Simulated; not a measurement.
# Sc6RhTe2, PBE: a self-consistent calculation at fixed positions

Program: an electronic-structure code (development build), plane waves with its own PAW datasets. The cell is strained, with displaced atoms. It was generated, and needn't be a real material.

## Input

Lengths are in Å, energies in eV and positions fractional. Keys for the starting density, mixing and convergence are left out.

```yaml
crystal:
  lattice:
    - [3.892251, 6.741878, 0.00024]
    - [-3.892528, 6.742038, -2.0e-05]
    - [0.000129, 6.3e-05, 3.871636]
  atoms:
    - { symbol: Sc, position: [0.238128, 0.759074, 0.025472] }
    - { symbol: Sc, position: [0.736348, 0.025192, 0.967753] }
    - { symbol: Sc, position: [0.981694, 0.252724, 0.013823] }
    - { symbol: Sc, position: [0.605268, 0.401344, 0.493788] }
    - { symbol: Sc, position: [0.393438, 4.4e-05, 0.504416] }
    - { symbol: Sc, position: [0.988055, 0.620579, 0.514613] }
    - { symbol: Rh, position: [0.980077, 0.017926, 0.524208], spin: 1.0 }
    - { symbol: Te, position: [0.333513, 0.329086, 0.005641] }
    - { symbol: Te, position: [0.663367, 0.664567, 0.962672] }
kpoints:
  mp_grid: { grid: [3, 3, 5], shift: [0.0, 0.0, 0.5] }
magnetization:
  spin_polarized: true
scf:
  occupations: { method: fermi_dirac }
hamiltonian:
  pseudopotentials: { kind: paw }
  xc: pbe
basis:
  ecutwfc: 420
```

## Result

- Free energy: -33184.6612 eV per cell, -3687.1846 eV per atom (its zero depends on the PAW datasets)
- Energy extrapolated to zero smearing: -33184.4988 eV per cell
- Valence electrons: 115
- k-points at the start of the run: 23
- Spin: collinear, with every site's spin moment under 0.01 μB

Electrons near each atom are the smooth valence density's integral over a sphere (radii in Å: Sc 1.40, Rh 1.40, Te 1.40). The spheres may overlap, only waves up to 11 Å⁻¹ are summed, and the values aren't ionic charges.

| Atom | Electrons |
|---|---|
| Sc 1 | 9.53 |
| Sc 2 | 9.65 |
| Sc 3 | 9.62 |
| Sc 4 | 9.52 |
| Sc 5 | 9.47 |
| Sc 6 | 9.45 |
| Rh 7 | 16.34 |
| Te 8 | 14.25 |
| Te 9 | 14.27 |

Long-wave Fourier components of the smooth valence density, as its integral over the cell times exp(-iG·r), in electrons:

| h k l | d, Å | Re | Im |
|---|---|---|---|
| 0 1 0 | 6.742 | 6.17 | -2.55 |
| 1 1 0 | 6.742 | 7.39 | -0.33 |
| 1 0 0 | 6.742 | 4.92 | 3.57 |
| 1 2 0 | 3.893 | 18.5 | -2.17 |
| 1 -1 0 | 3.892 | 15.8 | -0.93 |
| 2 1 0 | 3.892 | 19.7 | 4.22 |
| 0 0 1 | 3.872 | 9.33 | 4.50 |
| 0 2 0 | 3.371 | 3.08 | -4.55 |
| 2 2 0 | 3.371 | 4.32 | -1.07 |
| 2 0 0 | 3.371 | 4.51 | 3.17 |
| 1 0 1 | 3.357 | -15.8 | -0.89 |
| 0 1 -1 | 3.357 | -8.78 | -3.00 |
| 1 1 1 | 3.357 | -9.65 | -1.05 |
| 1 1 -1 | 3.357 | -9.99 | 1.17 |

This state isn't known to be the ground state.
